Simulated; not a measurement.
# Sr2MoAlO6, PBEsol with on-site exact exchange: a self-consistent calculation at fixed positions

Program: an electronic-structure code (development build), plane waves with its own PAW datasets. The cell is a known structure type with other elements put in, at an estimated volume. It was generated, and needn't be a real material.

## Input

Lengths are in Å, energies in eV and positions fractional. Keys for the starting density, mixing and convergence are left out.

```yaml
crystal:
  lattice:
    - [-0.00147568, 5.63095818, 0.0]
    - [5.62961443, 0.0, 0.0]
    - [2.81476611, 2.81393794, -4.00511059]
  atoms:
    - { symbol: Sr, position: [0.25154, 0.7515, 0.4998] }
    - { symbol: Sr, position: [0.74846, 0.2485, 0.5002] }
    - { symbol: Mo, position: [0.0, 0.0, 0.0], spin: 2.0 }
    - { symbol: Al, position: [0.5, 0.5, 0.0] }
    - { symbol: O, position: [0.23148, 0.2408, 0.50606] }
    - { symbol: O, position: [0.76852, 0.7592, 0.49394] }
    - { symbol: O, position: [0.2188, 0.25862, 0.01536] }
    - { symbol: O, position: [0.7812, 0.74138, 0.98464] }
    - { symbol: O, position: [0.26686, 0.77728, 0.0164] }
    - { symbol: O, position: [0.73314, 0.22272, 0.9836] }
kpoints:
  mp_grid: { grid: [4, 4, 5], shift: [0.0, 0.0, 0.0] }
magnetization:
  spin_polarized: true
scf:
  occupations: { method: gaussian, width: 0.0148 }
hamiltonian:
  pseudopotentials: { kind: paw }
  xc: pbesol
  hubbard:
    projectors: all-electron-ortho-atomic
    sites: [{ species: Mo, l: d, exx: { coeff: 0.2 } }]
basis:
  ecutwfc: 420
```

## Result

- Free energy: -15779.5617 eV per cell, -1577.9562 eV per atom (its zero depends on the PAW datasets)
- Energy extrapolated to zero smearing: -15779.5617 eV per cell
- Valence electrons: 73
- k-points at the start of the run: 42
- Spin: collinear
- Total spin moment of the cell: about 1.0 μB

Electrons near each atom are the smooth valence density's integral over a sphere (radii in Å: Sr 1.40, Mo 1.40, Al 1.40, O 0.95). The spheres may overlap, only waves up to 11 Å⁻¹ are summed, and the values aren't ionic charges. The spin moments are the program's own, from other spheres that don't overlap.

| Atom | Electrons | Spin moment, μB |
|---|---|---|
| Sr 1 | 8.04 | 0.00 |
| Sr 2 | 8.04 | 0.00 |
| Mo 3 | 13.34 | 0.53 |
| Al 4 | 2.69 | 0.00 |
| O 5 | 5.70 | 0.01 |
| O 6 | 5.70 | 0.01 |
| O 7 | 5.71 | 0.01 |
| O 8 | 5.71 | 0.01 |
| O 9 | 5.71 | 0.01 |
| O 10 | 5.71 | 0.01 |

Eigenvalues of the Hubbard occupation matrices (spin up; spin down):

- Mo 3 4d: 0.37 0.38 0.38 0.39 0.93; 0.27 0.32 0.32 0.37 0.37

Long-wave Fourier components of the smooth valence density, as its integral over the cell times exp(-iG·r), in electrons:

| h k l | d, Å | Re | Im |
|---|---|---|---|
| 1 0 0 | 4.607 | 11.0 | 0.00 |
| 0 1 1 | 4.606 | 9.97 | 0.00 |
| 1 0 1 | 4.606 | 7.05 | 0.00 |
| 0 1 0 | 4.606 | 11.0 | 0.00 |
| 0 0 1 | 4.005 | 8.46 | 0.00 |
| 1 -1 0 | 3.982 | 8.19 | 0.00 |
| 1 1 1 | 3.981 | 7.67 | 0.00 |
| 1 -1 -1 | 2.824 | 6.78 | 0.00 |
| 1 1 0 | 2.824 | 7.01 | 0.00 |
| 1 -1 1 | 2.823 | 7.18 | 0.00 |
| 1 1 2 | 2.823 | 6.33 | 0.00 |
| 2 0 1 | 2.816 | 7.76 | 0.00 |
| 0 2 1 | 2.815 | 8.24 | 0.00 |
| 1 0 -1 | 2.413 | 6.74 | 0.00 |

This state isn't known to be the ground state.
